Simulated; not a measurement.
# Ag4Mg8Pr4, PBE: a self-consistent calculation at fixed positions

Program: an electronic-structure code (development build), plane waves with its own PAW datasets. The cell is strained, with displaced atoms. It was generated, and needn't be a real material.

## Input

Lengths are in Å, energies in eV and positions fractional. Keys for the starting density, mixing and convergence are left out.

```yaml
crystal:
  lattice:
    - [-7.2069, -0.066377, 0.011954]
    - [-0.011954, 0.184211, 7.018924]
    - [3.66385, 7.130118, 3.687696]
  atoms:
    - { symbol: Ag, position: [0.000325, 0.001239, 0.996711] }
    - { symbol: Ag, position: [0.484458, 0.50355, 0.992691] }
    - { symbol: Ag, position: [0.760894, 0.744144, 0.509372] }
    - { symbol: Ag, position: [0.252056, 0.24831, 0.507957] }
    - { symbol: Mg, position: [0.87423, 0.121214, 0.252991] }
    - { symbol: Mg, position: [0.365386, 0.62552, 0.244378] }
    - { symbol: Mg, position: [0.624089, 0.868275, 0.75013] }
    - { symbol: Mg, position: [0.127108, 0.372487, 0.75242] }
    - { symbol: Mg, position: [0.622584, 0.384966, 0.7449] }
    - { symbol: Mg, position: [0.125871, 0.877711, 0.742465] }
    - { symbol: Mg, position: [0.87208, 0.624947, 0.247965] }
    - { symbol: Mg, position: [0.36601, 0.128572, 0.241995] }
    - { symbol: Pr, position: [0.748614, 0.24788, 0.500231] }
    - { symbol: Pr, position: [0.250553, 0.751064, 0.498838] }
    - { symbol: Pr, position: [0.001268, 0.494601, 0.000126] }
    - { symbol: Pr, position: [0.503676, 0.002971, 0.999297] }
kpoints:
  mp_grid: { grid: [3, 3, 3], shift: [0.0, 0.5, 0.5] }
magnetization:
  spin_polarized: false
scf:
  occupations: { method: fermi_dirac }
  lower_state_search: "off"
hamiltonian:
  pseudopotentials: { kind: paw }
  xc: pbe
basis:
  ecutwfc: 420
```

## Result

- Free energy: -73489.2593 eV per cell, -4593.0787 eV per atom (its zero depends on the PAW datasets)
- Energy extrapolated to zero smearing: -73488.2215 eV per cell
- Valence electrons: 208
- k-points at the start of the run: 14
- Spin: not polarised

Electrons near each atom are the smooth valence density's integral over a sphere (radii in Å: Ag 1.40, Mg 1.40, Pr 1.40). The spheres may overlap, only waves up to 11 Å⁻¹ are summed, and the values aren't ionic charges.

| Atom | Electrons |
|---|---|
| Ag 1 | 18.03 |
| Ag 2 | 18.04 |
| Ag 3 | 18.03 |
| Ag 4 | 18.03 |
| Mg 5 | 9.02 |
| Mg 6 | 9.01 |
| Mg 7 | 9.03 |
| Mg 8 | 9.04 |
| Mg 9 | 9.04 |
| Mg 10 | 9.04 |
| Mg 11 | 9.01 |
| Mg 12 | 9.03 |
| Pr 13 | 10.52 |
| Pr 14 | 10.54 |
| Pr 15 | 10.54 |
| Pr 16 | 10.52 |

Long-wave Fourier components of the smooth valence density, as its integral over the cell times exp(-iG·r), in electrons:

| h k l | d, Å | Re | Im |
|---|---|---|---|
| 0 0 1 | 6.997 | 0.18 | 3.06 |
| 1 0 -1 | 6.456 | -0.80 | -0.80 |
| 0 1 1 | 6.405 | -0.54 | -1.29 |
| 1 0 0 | 6.358 | 1.28 | -2.44 |
| 0 1 0 | 6.141 | -0.66 | 0.18 |
| 1 1 0 | 5.036 | -0.04 | 1.13 |
| 1 -1 -1 | 5.015 | -0.01 | 1.23 |
| 1 -1 -2 | 4.178 | 29.3 | 1.77 |
| 1 1 1 | 4.136 | 28.7 | -0.20 |
| 1 1 -1 | 4.040 | 26.5 | 1.24 |
| 1 -1 0 | 3.982 | 30.4 | 0.35 |
| 0 1 2 | 3.981 | 0.86 | -1.41 |
| 1 0 -2 | 3.950 | 1.09 | -0.79 |
| 1 0 1 | 3.882 | -1.53 | -2.98 |

This state isn't known to be the ground state.
